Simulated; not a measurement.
# SeLu, PBE: a self-consistent calculation at fixed positions

Program: an electronic-structure code (development build), plane waves with its own PAW datasets. The cell matches entry 1538176 of the Crystallography Open Database, at 1.042 times its volume per atom.

## Input

Lengths are in Å, energies in eV and positions fractional. Keys for the starting density, mixing and convergence are left out.

```yaml
crystal:
  lattice:
    - [0.0, 2.826075, 2.826075]
    - [2.826075, 0.0, 2.826075]
    - [2.826075, 2.826075, 0.0]
  atoms:
    - { symbol: Se, position: [0.5, 0.5, 0.5] }
    - { symbol: Lu, position: [0.0, 0.0, 0.0] }
kpoints:
  mp_grid: { grid: [6, 6, 6], shift: [0.0, 0.0, 0.0] }
magnetization:
  spin_polarized: false
scf:
  occupations: { method: fermi_dirac }
  lower_state_search: "off"
hamiltonian:
  pseudopotentials: { kind: paw }
  xc: pbe
basis:
  ecutwfc: 420
```

## Result

- Free energy: -20204.5761 eV per cell, -10102.2880 eV per atom (its zero depends on the PAW datasets)
- Energy extrapolated to zero smearing: -20204.5645 eV per cell
- Valence electrons: 41
- k-points at the start of the run: 16
- Spin: not polarised

Electrons near each atom are the smooth valence density's integral over a sphere (radii in Å: Se 1.40, Lu 1.40). The spheres may overlap, only waves up to 11 Å⁻¹ are summed, and the values aren't ionic charges.

| Atom | Electrons |
|---|---|
| Se 1 | 15.20 |
| Lu 2 | 22.90 |

Long-wave Fourier components of the smooth valence density, as its integral over the cell times exp(-iG·r), in electrons:

| h k l | d, Å | Re | Im |
|---|---|---|---|
| 0 0 1 | 3.263 | 6.49 | 0.00 |
| 0 1 0 | 3.263 | 6.49 | 0.00 |
| 1 0 0 | 3.263 | 6.49 | 0.00 |
| 1 1 1 | 3.263 | 6.49 | 0.00 |
| 0 1 1 | 2.826 | 27.0 | 0.00 |
| 1 0 1 | 2.826 | 27.0 | 0.00 |
| 1 1 0 | 2.826 | 27.0 | 0.00 |
| 1 2 1 | 1.998 | 20.3 | 0.00 |
| 2 1 1 | 1.998 | 20.3 | 0.00 |
| 0 1 -1 | 1.998 | 20.3 | 0.00 |
| 1 0 -1 | 1.998 | 20.3 | 0.00 |
| 1 1 2 | 1.998 | 20.3 | 0.00 |
| 1 -1 0 | 1.998 | 20.3 | 0.00 |
| 0 1 2 | 1.704 | 3.90 | 0.00 |

This state isn't known to be the ground state.
